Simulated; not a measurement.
# Mn4O8H4, r2SCAN: a self-consistent calculation at fixed positions

Program: an electronic-structure code (development build), plane waves with its own PAW datasets. The cell is a slab in vacuum. It was generated, and needn't be a real material.

## Input

Lengths are in Å, energies in eV and positions fractional. Keys for the starting density, mixing and convergence are left out.

```yaml
crystal:
  lattice:
    - [10.556218, 0.0, 0.0]
    - [-0.032685, 2.986212, 0.0]
    - [0.0, 0.0, 15.518099]
  atoms:
    - { symbol: Mn, position: [0.142153, 0.235572, 0.029056] }
    - { symbol: Mn, position: [0.35742, 0.667388, 0.167676] }
    - { symbol: Mn, position: [0.637292, 0.150069, 0.197271] }
    - { symbol: Mn, position: [0.855337, 0.717442, 0.054963] }
    - { symbol: O, position: [0.812563, 0.192809, 0.126224] }
    - { symbol: O, position: [0.686415, 0.622675, 0.26566] }
    - { symbol: O, position: [0.315664, 0.209764, 0.100286] }
    - { symbol: O, position: [0.186483, 0.635973, 0.241685] }
    - { symbol: O, position: [0.926414, 0.119658, 0.268933] }
    - { symbol: O, position: [0.569329, 0.681738, 0.126784] }
    - { symbol: O, position: [0.426198, 0.142805, 0.237439] }
    - { symbol: O, position: [0.070822, 0.709671, 0.097915] }
    - { symbol: H, position: [0.889013, 0.144355, 0.213842] }
    - { symbol: H, position: [0.603091, 0.713504, 0.072049] }
    - { symbol: H, position: [0.397831, 0.243487, 0.012506] }
    - { symbol: H, position: [0.103378, 0.670916, 0.153387] }
kpoints:
  mp_grid: { grid: [2, 6, 1], shift: [0.0, 0.5, 0.0] }
magnetization:
  spin_polarized: false
scf:
  occupations: { method: methfessel_paxton, width: 0.1481 }
  lower_state_search: "off"
hamiltonian:
  pseudopotentials: { kind: paw }
  xc: r2scan
basis:
  ecutwfc: 500
```

## Result

- Free energy: -20205.8549 eV per cell, -1262.8659 eV per atom (its zero depends on the PAW datasets)
- Energy extrapolated to zero smearing: -20205.8530 eV per cell
- Valence electrons: 112
- k-points at the start of the run: 6
- Spin: not polarised

Electrons near each atom are the smooth valence density's integral over a sphere (radii in Å: Mn 1.40, O 0.95, H 0.66). The spheres may overlap, only waves up to 11 Å⁻¹ are summed, and the values aren't ionic charges.

| Atom | Electrons |
|---|---|
| Mn 1 | 14.34 |
| Mn 2 | 15.20 |
| Mn 3 | 15.05 |
| Mn 4 | 14.44 |
| O 5 | 5.65 |
| O 6 | 5.49 |
| O 7 | 5.67 |
| O 8 | 5.27 |
| O 9 | 5.54 |
| O 10 | 5.95 |
| O 11 | 5.52 |
| O 12 | 5.87 |
| H 13 | 1.16 |
| H 14 | 1.17 |
| H 15 | 0.46 |
| H 16 | 1.14 |

Long-wave Fourier components of the smooth valence density, as its integral over the cell times exp(-iG·r), in electrons:

| h k l | d, Å | Re | Im |
|---|---|---|---|
| 0 0 1 | 15.518 | 60.1 | -75.8 |
| 1 0 0 | 10.556 | -0.52 | -0.20 |
| 1 0 1 | 8.728 | 11.9 | 6.58 |
| 1 0 -1 | 8.728 | 4.74 | -16.1 |
| 0 0 2 | 7.759 | -13.3 | -57.7 |
| 1 0 2 | 6.252 | 22.8 | -1.53 |
| 1 0 -2 | 6.252 | 26.4 | -12.8 |
| 2 0 0 | 5.278 | -11.5 | 0.28 |
| 0 0 3 | 5.173 | -16.0 | -8.11 |
| 2 0 1 | 4.997 | -6.09 | 7.76 |
| 2 0 -1 | 4.997 | -8.65 | -5.95 |
| 1 0 3 | 4.645 | 23.5 | -16.4 |
| 1 0 -3 | 4.645 | 30.2 | 13.8 |
| 2 0 2 | 4.364 | 4.09 | 6.78 |

This state isn't known to be the ground state.
